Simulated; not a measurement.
# Ir4Cm2, PBE: a self-consistent calculation at fixed positions

Program: an electronic-structure code (development build), plane waves with its own PAW datasets. The cell is strained, with displaced atoms. It was generated, and needn't be a real material.

## Input

Lengths are in Å, energies in eV and positions fractional. Keys for the starting density, mixing and convergence are left out.

```yaml
crystal:
  lattice:
    - [-0.017701, 3.758936, 3.867888]
    - [3.821974, -0.014778, 3.864964]
    - [3.833645, 3.767683, -0.026449]
  atoms:
    - { symbol: Ir, position: [0.623146, 0.625305, 0.634024] }
    - { symbol: Ir, position: [0.123778, 0.633332, 0.616627] }
    - { symbol: Ir, position: [0.628478, 0.634359, 0.135601] }
    - { symbol: Ir, position: [0.615553, 0.105741, 0.648175] }
    - { symbol: Cm, position: [0.998985, 0.016927, 0.987821] }
    - { symbol: Cm, position: [0.257059, 0.251817, 0.246389] }
kpoints:
  mp_grid: { grid: [4, 4, 4], shift: [0.0, 0.5, 0.5] }
magnetization:
  spin_polarized: false
scf:
  occupations: { method: fermi_dirac }
  lower_state_search: "off"
hamiltonian:
  pseudopotentials: { kind: paw }
  xc: pbe
basis:
  ecutwfc: 420
```

## Result

- Free energy: -80125.5614 eV per cell, -13354.2602 eV per atom (its zero depends on the PAW datasets)
- Energy extrapolated to zero smearing: -80125.0090 eV per cell
- Valence electrons: 104
- k-points at the start of the run: 32
- Spin: not polarised

Electrons near each atom are the smooth valence density's integral over a sphere (radii in Å: Ir 1.40, Cm 1.40). The spheres may overlap, only waves up to 11 Å⁻¹ are summed, and the values aren't ionic charges.

| Atom | Electrons |
|---|---|
| Ir 1 | 16.03 |
| Ir 2 | 16.01 |
| Ir 3 | 16.02 |
| Ir 4 | 16.04 |
| Cm 5 | 15.53 |
| Cm 6 | 15.52 |

Long-wave Fourier components of the smooth valence density, as its integral over the cell times exp(-iG·r), in electrons:

| h k l | d, Å | Re | Im |
|---|---|---|---|
| 0 0 1 | 4.438 | -4.34 | 7.16 |
| 1 0 0 | 4.425 | -6.42 | 5.16 |
| 0 1 0 | 4.421 | -3.56 | 6.29 |
| 1 1 1 | 4.398 | -5.47 | -5.15 |
| 1 1 0 | 3.880 | -2.56 | -0.70 |
| 0 1 1 | 3.837 | 1.11 | -0.57 |
| 1 0 1 | 3.771 | -1.28 | 1.23 |
| 1 0 -1 | 2.738 | 16.9 | 1.26 |
| 1 2 1 | 2.718 | 16.9 | -4.68 |
| 0 1 -1 | 2.712 | 17.1 | -4.75 |
| 2 1 1 | 2.696 | 16.7 | -1.29 |
| 1 -1 0 | 2.691 | 16.8 | 1.14 |
| 1 1 2 | 2.687 | 16.9 | 2.74 |
| 1 1 -1 | 2.339 | 17.2 | -17.6 |

This state isn't known to be the ground state.
